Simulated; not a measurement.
# W2Li2O8Os, a composed functional: a self-consistent calculation at fixed positions

Program: an electronic-structure code (development build), plane waves with its own PAW datasets. The cell is a slab in vacuum. It was generated, and needn't be a real material.

## Input

Lengths are in Å, energies in eV and positions fractional. Keys for the starting density, mixing and convergence are left out.

```yaml
crystal:
  lattice:
    - [5.911113, 0.0, 0.0]
    - [1.968345, -5.306743, 0.0]
    - [0.0, 0.0, 12.031153]
  atoms:
    - { symbol: W, position: [0.804584, 0.14308, 0.343445] }
    - { symbol: W, position: [0.39038, 0.301056, 0.137651] }
    - { symbol: Li, position: [0.356663, 0.801629, 0.242631] }
    - { symbol: Li, position: [0.832575, 0.688447, 0.214049] }
    - { symbol: O, position: [0.025709, 0.980922, 0.224527] }
    - { symbol: O, position: [0.181667, 0.474753, 0.257784] }
    - { symbol: O, position: [0.815233, 0.687997, 0.055373] }
    - { symbol: O, position: [0.224056, 0.203076, 0.04031] }
    - { symbol: O, position: [0.335826, 0.676042, 0.074922] }
    - { symbol: O, position: [0.653509, 0.21103, 0.020943] }
    - { symbol: O, position: [0.635587, 0.456585, 0.253082] }
    - { symbol: O, position: [0.584654, 0.012274, 0.23331] }
    - { symbol: Os, position: [0.022527, 0.899841, 0.043388] }
kpoints:
  mp_grid: { grid: [3, 4, 1], shift: [0.0, 0.0, 0.0] }
magnetization:
  spin_polarized: false
scf:
  occupations: { method: fermi_dirac }
  lower_state_search: "off"
hamiltonian:
  pseudopotentials: { kind: paw }
  xc: { exchange: r2scan, correlation: pbesol }
basis:
  ecutwfc: 500
```

## Result

- Free energy: -37189.6965 eV per cell, -2860.7459 eV per atom (its zero depends on the PAW datasets)
- Energy extrapolated to zero smearing: -37189.4874 eV per cell
- Valence electrons: 98
- k-points at the start of the run: 7
- Spin: not polarised

Electrons near each atom are the smooth valence density's integral over a sphere (radii in Å: W 1.40, Li 1.40, O 0.95, Os 1.40). The spheres may overlap, only waves up to 11 Å⁻¹ are summed, and the values aren't ionic charges.

| Atom | Electrons |
|---|---|
| W 1 | 12.27 |
| W 2 | 13.00 |
| Li 3 | 3.30 |
| Li 4 | 3.59 |
| O 5 | 5.66 |
| O 6 | 5.66 |
| O 7 | 5.48 |
| O 8 | 5.77 |
| O 9 | 5.69 |
| O 10 | 5.57 |
| O 11 | 5.63 |
| O 12 | 5.73 |
| Os 13 | 14.57 |

Long-wave Fourier components of the smooth valence density, as its integral over the cell times exp(-iG·r), in electrons:

| h k l | d, Å | Re | Im |
|---|---|---|---|
| 0 0 1 | 12.031 | 40.6 | -61.3 |
| 0 0 2 | 6.016 | -3.87 | -23.5 |
| 1 0 0 | 5.542 | 4.26 | 2.36 |
| 0 1 0 | 5.307 | 11.9 | -9.54 |
| 1 0 1 | 5.034 | 5.20 | -9.27 |
| 1 0 -1 | 5.034 | -0.27 | -12.3 |
| 0 1 1 | 4.855 | -3.91 | 0.40 |
| 0 1 -1 | 4.855 | 12.4 | 8.87 |
| 1 1 0 | 4.745 | 16.9 | 22.7 |
| 1 1 1 | 4.414 | 14.9 | 1.83 |
| 1 1 -1 | 4.414 | -12.6 | 20.1 |
| 1 0 2 | 4.076 | -6.82 | 0.08 |
| 1 0 -2 | 4.076 | 23.7 | -8.34 |
| 0 0 3 | 4.010 | 16.4 | -5.64 |

This state isn't known to be the ground state.
